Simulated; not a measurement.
# Fe2Ge2Gd, a composed functional: a self-consistent calculation at fixed positions

Program: an electronic-structure code (development build), plane waves with its own PAW datasets. The cell is a known structure type with other elements put in, at an estimated volume. It was generated, and needn't be a real material.

## Input

Lengths are in Å, energies in eV and positions fractional. Keys for the starting density, mixing and convergence are left out.

```yaml
crystal:
  lattice:
    - [0.0, 3.95899, 0.0]
    - [3.95899, 0.0, 0.0]
    - [1.979495, 1.979495, -5.244252]
  atoms:
    - { symbol: Fe, position: [0.75, 0.25, 0.5] }
    - { symbol: Fe, position: [0.25, 0.75, 0.5] }
    - { symbol: Ge, position: [0.375, 0.375, 0.25] }
    - { symbol: Ge, position: [0.625, 0.625, 0.75] }
    - { symbol: Gd, position: [0.0, 0.0, 0.0] }
kpoints:
  mp_grid: { grid: [5, 5, 4], shift: [0.5, 0.5, 0.5] }
magnetization:
  spin_polarized: false
scf:
  occupations: { method: fermi_dirac }
  lower_state_search: "off"
hamiltonian:
  pseudopotentials: { kind: paw }
  xc:
    exchange: { pbe: { weight: 1.0, kappa: 0.634, mu: 0.1475 } }
    correlation: pbe
basis:
  ecutwfc: 420
```

## Result

- Free energy: -26660.0334 eV per cell, -5332.0067 eV per atom (its zero depends on the PAW datasets)
- Energy extrapolated to zero smearing: -26659.5357 eV per cell
- Valence electrons: 78
- k-points at the start of the run: 30
- Spin: not polarised

Electrons near each atom are the smooth valence density's integral over a sphere (radii in Å: Fe 1.40, Ge 1.40, Gd 1.40). The spheres may overlap, only waves up to 11 Å⁻¹ are summed, and the values aren't ionic charges.

| Atom | Electrons |
|---|---|
| Fe 1 | 15.87 |
| Fe 2 | 15.87 |
| Ge 3 | 13.37 |
| Ge 4 | 13.37 |
| Gd 5 | 15.83 |

Long-wave Fourier components of the smooth valence density, as its integral over the cell times exp(-iG·r), in electrons:

| h k l | d, Å | Re | Im |
|---|---|---|---|
| 0 0 1 | 5.244 | -13.8 | 0.00 |
| 0 1 0 | 3.704 | -2.91 | 0.00 |
| 0 1 1 | 3.704 | -2.91 | 0.00 |
| 1 0 0 | 3.704 | -2.91 | 0.00 |
| 1 0 1 | 3.704 | -2.91 | 0.00 |
| 1 1 1 | 2.799 | 6.48 | 0.00 |
| 1 -1 0 | 2.799 | 6.48 | 0.00 |
| 0 0 2 | 2.622 | 12.3 | 0.00 |
| 0 1 2 | 2.621 | 21.8 | 0.00 |
| 0 1 -1 | 2.621 | 21.8 | 0.00 |
| 1 0 2 | 2.621 | 21.8 | 0.00 |
| 1 0 -1 | 2.621 | 21.8 | 0.00 |
| 1 1 0 | 2.470 | 28.7 | 0.00 |
| 1 1 2 | 2.470 | 28.7 | 0.00 |

This state isn't known to be the ground state.
